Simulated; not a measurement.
# Fe2O6Ba2, r2SCAN: a self-consistent calculation at fixed positions

Program: an electronic-structure code (development build), plane waves with its own PAW datasets. The cell matches entry 4124844 of the Crystallography Open Database, at 0.966 times its volume per atom.

## Input

Lengths are in Å, energies in eV and positions fractional. Keys for the starting density, mixing and convergence are left out.

```yaml
crystal:
  lattice:
    - [3.97438245, 0.0, 3.97438245]
    - [0.0, 3.97438245, 0.0]
    - [3.97438245, 0.0, -3.97438245]
  atoms:
    - { symbol: Fe, position: [0.0, 0.5, 0.5] }
    - { symbol: Fe, position: [0.5, 0.5, 0.0] }
    - { symbol: O, position: [0.25, 0.5, 0.25] }
    - { symbol: O, position: [0.75, 0.5, 0.75] }
    - { symbol: O, position: [0.25, 0.5, 0.75] }
    - { symbol: O, position: [0.75, 0.5, 0.25] }
    - { symbol: O, position: [0.0, 0.0, 0.5] }
    - { symbol: O, position: [0.5, 0.0, 0.0] }
    - { symbol: Ba, position: [0.0, 0.0, 0.0] }
    - { symbol: Ba, position: [0.5, 0.0, 0.5] }
kpoints:
  mp_grid: { grid: [3, 5, 3], shift: [0.0, 0.0, 0.0] }
magnetization:
  spin_polarized: true
scf:
  occupations: { method: fermi_dirac }
hamiltonian:
  pseudopotentials: { kind: paw }
  xc: r2scan
basis:
  ecutwfc: 500
```

## Result

- Free energy: -24318.5124 eV per cell, -2431.8512 eV per atom (its zero depends on the PAW datasets)
- Energy extrapolated to zero smearing: -24318.4838 eV per cell
- Valence electrons: 88
- k-points at the start of the run: 9
- Spin: collinear
- Total spin moment of the cell: about 8.1 μB

Electrons near each atom are the smooth valence density's integral over a sphere (radii in Å: Fe 1.40, O 0.95, Ba 1.40). The spheres may overlap, only waves up to 11 Å⁻¹ are summed, and the values aren't ionic charges. The spin moments are the program's own, from other spheres that don't overlap.

| Atom | Electrons | Spin moment, μB |
|---|---|---|
| Fe 1 | 15.98 | 3.34 |
| Fe 2 | 15.98 | 3.34 |
| O 3 | 5.67 | 0.14 |
| O 4 | 5.67 | 0.14 |
| O 5 | 5.67 | 0.14 |
| O 6 | 5.67 | 0.14 |
| O 7 | 5.67 | 0.12 |
| O 8 | 5.67 | 0.12 |
| Ba 9 | 7.44 | 0.01 |
| Ba 10 | 7.44 | 0.01 |

Long-wave Fourier components of the smooth valence density, as its integral over the cell times exp(-iG·r), in electrons:

| h k l | d, Å | Re | Im |
|---|---|---|---|
| 0 1 0 | 3.974 | -25.1 | 0.00 |
| 1 0 1 | 3.974 | -25.1 | 0.00 |
| 1 0 -1 | 3.974 | -25.1 | 0.00 |
| 0 0 2 | 2.810 | 18.8 | 0.00 |
| 1 1 1 | 2.810 | 18.8 | 0.00 |
| 1 1 -1 | 2.810 | 18.8 | 0.00 |
| 1 -1 1 | 2.810 | 18.8 | 0.00 |
| 1 -1 -1 | 2.810 | 18.8 | 0.00 |
| 2 0 0 | 2.810 | 18.8 | 0.00 |
| 0 1 2 | 2.295 | 6.31 | 0.00 |
| 0 1 -2 | 2.295 | 6.31 | 0.00 |
| 2 1 0 | 2.295 | 6.31 | 0.00 |
| 2 -1 0 | 2.295 | 6.31 | 0.00 |
| 0 2 0 | 1.987 | 36.3 | 0.00 |

This state isn't known to be the ground state.
